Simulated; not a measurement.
# S2LiNb, revPBE0: a self-consistent calculation at fixed positions

Program: an electronic-structure code (development build), plane waves with its own PAW datasets. The cell is a known structure type with other elements put in, then strained and with its atoms displaced. It was generated, and needn't be a real material.

## Input

Lengths are in Å, energies in eV and positions fractional. Keys for the starting density, mixing and convergence are left out.

```yaml
crystal:
  lattice:
    - [3.442106, -0.007306, 0.029738]
    - [-1.727381, 2.968202, 0.014232]
    - [0.053999, 0.061018, 6.291827]
  atoms:
    - { symbol: S, position: [0.362327, 0.694577, 0.223287] }
    - { symbol: S, position: [0.654771, 0.313821, 0.785484] }
    - { symbol: Li, position: [0.036834, 0.99851, 0.505419] }
    - { symbol: Nb, position: [0.02156, 0.001099, 0.99407], spin: 1.0 }
kpoints:
  mp_grid: { grid: [4, 4, 2], shift: [0, 0, 0] }
magnetization:
  spin_polarized: true
scf:
  occupations: { method: fermi_dirac }
hamiltonian:
  pseudopotentials: { kind: paw }
  xc: revpbe0
basis:
  ecutwfc: 420
```

## Result

The hybrid ran on the mesh above. Its free energy and density were then corrected to a 6×6×3 mesh, by adding the change that a revPBE run showed between the two meshes.

- Free energy: -6576.3230 eV per cell, -1644.0807 eV per atom (its zero depends on the PAW datasets)
- Valence electrons: 28
- k-points at the start of the run: 20
- Spin: collinear
- Total spin moment of the cell: about -0.1 μB

Electrons near each atom are the smooth valence density's integral over a sphere (radii in Å: S 1.32, Li 1.40, Nb 1.40). The spheres may overlap, only waves up to 11 Å⁻¹ are summed, and the values aren't ionic charges. The spin moments are the program's own, from other spheres that don't overlap.

| Atom | Electrons | Spin moment, μB |
|---|---|---|
| S 1 | 5.62 | 0.00 |
| S 2 | 5.75 | 0.00 |
| Li 3 | 2.67 | 0.00 |
| Nb 4 | 11.69 | -0.03 |

Long-wave Fourier components of the smooth valence density, as the integral over the cell of the density times exp(-iG·r), in electrons:

| h k l | d, Å | Re | Im |
|---|---|---|---|
| 0 0 1 | 6.290 | 10.3 | 0.44 |
| 0 0 2 | 3.145 | 3.55 | 0.70 |
| 1 -1 0 | 2.982 | 5.73 | -1.25 |
| 1 0 0 | 2.971 | 5.27 | -1.18 |
| 0 1 0 | 2.964 | 6.62 | 0.02 |
| 1 0 1 | 2.712 | 0.39 | 0.18 |
| 0 1 1 | 2.702 | 7.88 | 0.03 |
| 1 -1 1 | 2.700 | 7.47 | -0.24 |
| 1 -1 -1 | 2.689 | 0.10 | -0.65 |
| 0 1 -1 | 2.661 | -0.02 | -0.35 |
| 1 0 -1 | 2.661 | 6.84 | -0.75 |
| 1 0 2 | 2.187 | 6.42 | -0.81 |
| 0 1 2 | 2.179 | 7.40 | 0.07 |
| 1 -1 2 | 2.170 | 7.52 | -0.84 |

This state isn't known to be the ground state. The atoms' spin moments are those before the correction to the finer mesh.
